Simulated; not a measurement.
# Ag2Sc2O4Ge2Zr2Se2, a composed functional: a self-consistent calculation at fixed positions

Program: an electronic-structure code (development build), plane waves with its own PAW datasets. The cell is a stack of two films. It was generated, and needn't be a real material.

## Input

Lengths are in Å, energies in eV and positions fractional. Keys for the starting density, mixing and convergence are left out.

```yaml
crystal:
  lattice:
    - [3.374059, 0.007618, 0.023705]
    - [-0.022693, -10.098699, 0.005562]
    - [0.050162, -0.003951, 7.201545]
  atoms:
    - { symbol: Ag, position: [0.532499, 0.014781, 0.3512] }
    - { symbol: Ag, position: [0.529998, 0.528115, 0.07922] }
    - { symbol: Sc, position: [0.042829, 0.768094, 0.213249] }
    - { symbol: Sc, position: [0.037531, 0.268392, 0.201574] }
    - { symbol: O, position: [0.542572, 0.852571, 0.351101] }
    - { symbol: O, position: [0.514004, 0.345164, 0.073045] }
    - { symbol: O, position: [0.498389, 0.189236, 0.361632] }
    - { symbol: O, position: [0.516839, 0.687897, 0.063045] }
    - { symbol: Ge, position: [0.884038, 0.018531, 0.60073] }
    - { symbol: Ge, position: [0.378174, 0.025259, 0.811955] }
    - { symbol: Zr, position: [0.803972, 0.295735, 0.80627] }
    - { symbol: Zr, position: [0.342284, 0.766206, 0.598761] }
    - { symbol: Se, position: [0.836223, 0.648398, 0.813839] }
    - { symbol: Se, position: [0.332366, 0.413786, 0.599073] }
kpoints:
  mp_grid: { grid: [5, 2, 3], shift: [0.5, 0.0, 0.5] }
magnetization:
  spin_polarized: false
scf:
  occupations: { method: cold, width: 0.018 }
  lower_state_search: "off"
hamiltonian:
  pseudopotentials: { kind: paw }
  xc: { exchange: { rpw86: 0.58, rpbe: 0.42 }, correlation: lyp }
basis:
  ecutwfc: 420
```

## Result

- Free energy: -49847.1378 eV per cell, -3560.5098 eV per atom (its zero depends on the PAW datasets)
- Energy extrapolated to zero smearing: -49847.1379 eV per cell
- Valence electrons: 168
- k-points at the start of the run: 16
- Spin: not polarised

Electrons near each atom are the smooth valence density's integral over a sphere (radii in Å: Ag 1.40, Sc 1.40, O 0.95, Ge 1.40, Zr 1.40, Se 1.40). The spheres may overlap, only waves up to 11 Å⁻¹ are summed, and the values aren't ionic charges.

| Atom | Electrons |
|---|---|
| Ag 1 | 19.88 |
| Ag 2 | 19.59 |
| Sc 3 | 9.80 |
| Sc 4 | 9.81 |
| O 5 | 6.12 |
| O 6 | 5.88 |
| O 7 | 5.83 |
| O 8 | 6.08 |
| Ge 9 | 13.64 |
| Ge 10 | 13.17 |
| Zr 11 | 10.14 |
| Zr 12 | 10.24 |
| Se 13 | 15.33 |
| Se 14 | 15.16 |

Long-wave Fourier components of the smooth valence density, as its integral over the cell times exp(-iG·r), in electrons:

| h k l | d, Å | Re | Im |
|---|---|---|---|
| 0 1 0 | 10.099 | 2.62 | 2.48 |
| 0 0 1 | 7.201 | -3.33 | 2.97 |
| 0 1 1 | 5.866 | -33.6 | -1.68 |
| 0 1 -1 | 5.860 | -32.3 | 10.0 |
| 0 2 0 | 5.049 | 12.0 | -2.89 |
| 0 2 1 | 4.136 | -4.15 | -6.65 |
| 0 2 -1 | 4.132 | -14.4 | -23.0 |
| 0 0 2 | 3.600 | -17.0 | -11.2 |
| 0 1 2 | 3.393 | -15.0 | 33.1 |
| 0 1 -2 | 3.390 | -17.3 | -31.5 |
| 1 0 0 | 3.374 | -33.3 | 4.13 |
| 0 3 0 | 3.366 | 35.1 | -14.2 |
| 1 -1 0 | 3.204 | 3.94 | -1.02 |
| 1 1 0 | 3.196 | -2.95 | 2.55 |

This state isn't known to be the ground state.
